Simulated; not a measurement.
# TiCd, r2SCAN: a self-consistent calculation at fixed positions

Program: an electronic-structure code (development build), plane waves with its own PAW datasets. The cell is a known structure type with other elements put in, then strained and with its atoms displaced. It was generated, and needn't be a real material.

## Input

Lengths are in Å, energies in eV and positions fractional. Keys for the starting density, mixing and convergence are left out.

```yaml
crystal:
  lattice:
    - [3.538756, 0.004895, -0.003283]
    - [0.004895, 3.541515, 0.000434]
    - [-0.003283, 0.000434, 3.541026]
  atoms:
    - { symbol: Ti, position: [0.503986, 0.501681, 0.442637] }
    - { symbol: Cd, position: [0.104801, 0.034181, 0.940278] }
kpoints:
  mp_grid: { grid: [5, 5, 5], shift: [0.5, 0.0, 0.0] }
magnetization:
  spin_polarized: false
scf:
  occupations: { method: fermi_dirac }
  lower_state_search: "off"
hamiltonian:
  pseudopotentials: { kind: paw }
  xc: r2scan
basis:
  ecutwfc: 500
```

## Result

- Free energy: -10771.9345 eV per cell, -5385.9673 eV per atom (its zero depends on the PAW datasets)
- Energy extrapolated to zero smearing: -10771.9056 eV per cell
- Valence electrons: 32
- k-points at the start of the run: 63
- Spin: not polarised

Electrons near each atom are the smooth valence density's integral over a sphere (radii in Å: Ti 1.40, Cd 1.40). The spheres may overlap, only waves up to 11 Å⁻¹ are summed, and the values aren't ionic charges.

| Atom | Electrons |
|---|---|
| Ti 1 | 10.49 |
| Cd 2 | 18.84 |

Long-wave Fourier components of the smooth valence density, as its integral over the cell times exp(-iG·r), in electrons:

| h k l | d, Å | Re | Im |
|---|---|---|---|
| 0 1 0 | 3.542 | 6.43 | -3.11 |
| 0 0 1 | 3.541 | 6.25 | 2.60 |
| 1 0 0 | 3.539 | 3.65 | -8.96 |
| 1 1 0 | 2.507 | 13.6 | -9.17 |
| 1 0 -1 | 2.505 | 11.6 | -12.3 |
| 0 1 1 | 2.504 | 17.3 | 3.96 |
| 0 1 -1 | 2.504 | 15.4 | -8.70 |
| 1 0 1 | 2.501 | 16.9 | -1.25 |
| 1 -1 0 | 2.500 | 16.6 | -5.09 |
| 1 1 -1 | 2.047 | -1.59 | -7.03 |
| 1 1 1 | 2.045 | 3.58 | -6.08 |
| 1 -1 -1 | 2.044 | 1.83 | -5.07 |
| 1 -1 1 | 2.041 | 4.74 | -2.32 |
| 0 2 0 | 1.771 | 11.3 | -3.34 |

This state isn't known to be the ground state.
